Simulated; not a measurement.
# CoLiO2, a composed functional: a self-consistent calculation at fixed positions

Program: an electronic-structure code (development build), plane waves with its own PAW datasets. The cell is a known structure type with other elements put in, at an estimated volume. It was generated, and needn't be a real material.

## Input

Lengths are in Å, energies in eV and positions fractional. Keys for the starting density, mixing and convergence are left out.

```yaml
crystal:
  lattice:
    - [2.934958, 0.0, 0.0]
    - [-1.467479, 0.84725, 4.632442]
    - [1.467479, -2.541751, 0.0]
  atoms:
    - { symbol: Co, position: [0.0, 0.0, 0.0], spin: 3.0 }
    - { symbol: Li, position: [0.5, 0.5, 0.5], spin: 0.0 }
    - { symbol: O, position: [0.25, 0.75, 0.25], spin: 0.0 }
    - { symbol: O, position: [0.75, 0.25, 0.75], spin: 0.0 }
kpoints:
  mp_grid: { grid: [7, 4, 7], shift: [0, 0, 0] }
magnetization:
  spin_polarized: true
scf:
  occupations: { method: fermi_dirac, width: 0.0373 }
hamiltonian:
  pseudopotentials: { kind: paw }
  xc: { preset: r2scan0, exx: 0.296 }
basis:
  ecutwfc: 500
```

## Result

- Free energy: -6471.6363 eV per cell, -1617.9091 eV per atom (its zero depends on the PAW datasets)
- Energy extrapolated to zero smearing: -6471.6363 eV per cell
- Valence electrons: 32
- k-points at the start of the run: 60
- Spin: collinear
- Total spin moment of the cell: about 4.0 μB

Electrons near each atom are the smooth valence density's integral over a sphere (radii in Å: Co 1.39, Li 1.40, O 0.95). The spheres may overlap, only waves up to 11 Å⁻¹ are summed, and the values aren't ionic charges. The spin moments are the program's own, from other spheres that don't overlap.

| Atom | Electrons | Spin moment, μB |
|---|---|---|
| Co 1 | 16.58 | 3.19 |
| Li 2 | 3.67 | 0.01 |
| O 3 | 5.76 | 0.36 |
| O 4 | 5.76 | 0.36 |

Long-wave Fourier components of the smooth valence density, as its integral over the cell times exp(-iG·r), in electrons:

| h k l | d, Å | Re | Im |
|---|---|---|---|
| 0 1 0 | 4.632 | 12.1 | 0.00 |
| 1 0 0 | 2.500 | 9.35 | 0.00 |
| 0 0 1 | 2.500 | 9.35 | 0.00 |
| 1 -1 1 | 2.500 | 9.37 | 0.00 |
| 0 1 -1 | 2.387 | 4.84 | 0.00 |
| 1 0 1 | 2.387 | 4.94 | 0.00 |
| 1 -1 0 | 2.387 | 4.84 | 0.00 |
| 0 2 0 | 2.316 | 4.98 | 0.00 |
| 1 1 0 | 2.051 | 17.5 | 0.00 |
| 1 -2 1 | 2.051 | 17.4 | 0.00 |
| 0 1 1 | 2.051 | 17.5 | 0.00 |
| 0 2 -1 | 1.876 | 7.48 | 0.00 |
| 1 1 1 | 1.876 | 7.66 | 0.00 |
| 1 -2 0 | 1.876 | 7.48 | 0.00 |

This state isn't known to be the ground state. A hybrid can settle in a wrong state on a partly filled d or f shell, so these values are doubtful.
